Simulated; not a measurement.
# Ir2B2Sr, a composed functional: a self-consistent calculation at fixed positions

Program: an electronic-structure code (development build), plane waves with its own PAW datasets. The cell is a known structure type with other elements put in, then strained and with its atoms displaced. It was generated, and needn't be a real material.

## Input

Lengths are in Å, energies in eV and positions fractional. Keys for the starting density, mixing and convergence are left out.

```yaml
crystal:
  lattice:
    - [-0.137726, 3.751503, -0.007163]
    - [3.881433, -0.137726, -0.045964]
    - [1.938475, 1.817272, -5.601913]
  atoms:
    - { symbol: Ir, position: [0.766069, 0.292966, 0.520743] }
    - { symbol: Ir, position: [0.311487, 0.757395, 0.485316] }
    - { symbol: B, position: [0.358572, 0.401669, 0.278028] }
    - { symbol: B, position: [0.59171, 0.642982, 0.761524] }
    - { symbol: Sr, position: [0.979715, 0.970326, 0.005314] }
kpoints:
  mp_grid: { grid: [5, 5, 3], shift: [0.0, 0.5, 0.5] }
magnetization:
  spin_polarized: false
scf:
  occupations: { method: fermi_dirac, width: 0.011 }
  lower_state_search: "off"
hamiltonian:
  pseudopotentials: { kind: paw }
  xc: { exchange: r2scan, correlation: pbe }
basis:
  ecutwfc: 500
```

## Result

- Free energy: -27761.4988 eV per cell, -5552.2998 eV per atom (its zero depends on the PAW datasets)
- Energy extrapolated to zero smearing: -27761.4980 eV per cell
- Valence electrons: 50
- k-points at the start of the run: 38
- Spin: not polarised

Electrons near each atom are the smooth valence density's integral over a sphere (radii in Å: Ir 1.40, B 1.15, Sr 1.40). The spheres may overlap, only waves up to 11 Å⁻¹ are summed, and the values aren't ionic charges.

| Atom | Electrons |
|---|---|
| Ir 1 | 16.16 |
| Ir 2 | 16.21 |
| B 3 | 2.73 |
| B 4 | 2.59 |
| Sr 5 | 8.11 |

Long-wave Fourier components of the smooth valence density, as its integral over the cell times exp(-iG·r), in electrons:

| h k l | d, Å | Re | Im |
|---|---|---|---|
| 0 0 1 | 5.574 | -21.3 | 0.32 |
| 0 1 1 | 3.686 | 8.63 | 0.56 |
| 0 1 0 | 3.631 | 0.49 | 1.84 |
| 1 0 1 | 3.555 | 4.06 | 0.28 |
| 1 0 0 | 3.544 | -0.20 | 1.13 |
| 1 -1 0 | 2.795 | -11.3 | 2.06 |
| 0 0 2 | 2.787 | 19.7 | -0.34 |
| 0 1 2 | 2.714 | -0.17 | 0.98 |
| 0 1 -1 | 2.650 | 5.35 | 0.83 |
| 1 0 2 | 2.644 | 6.86 | -0.33 |
| 1 0 -1 | 2.631 | 9.41 | 0.00 |
| 1 1 1 | 2.600 | -9.73 | 7.79 |
| 1 -1 -1 | 2.512 | 18.7 | -1.13 |
| 1 -1 1 | 2.485 | 19.2 | -2.07 |

This state isn't known to be the ground state.
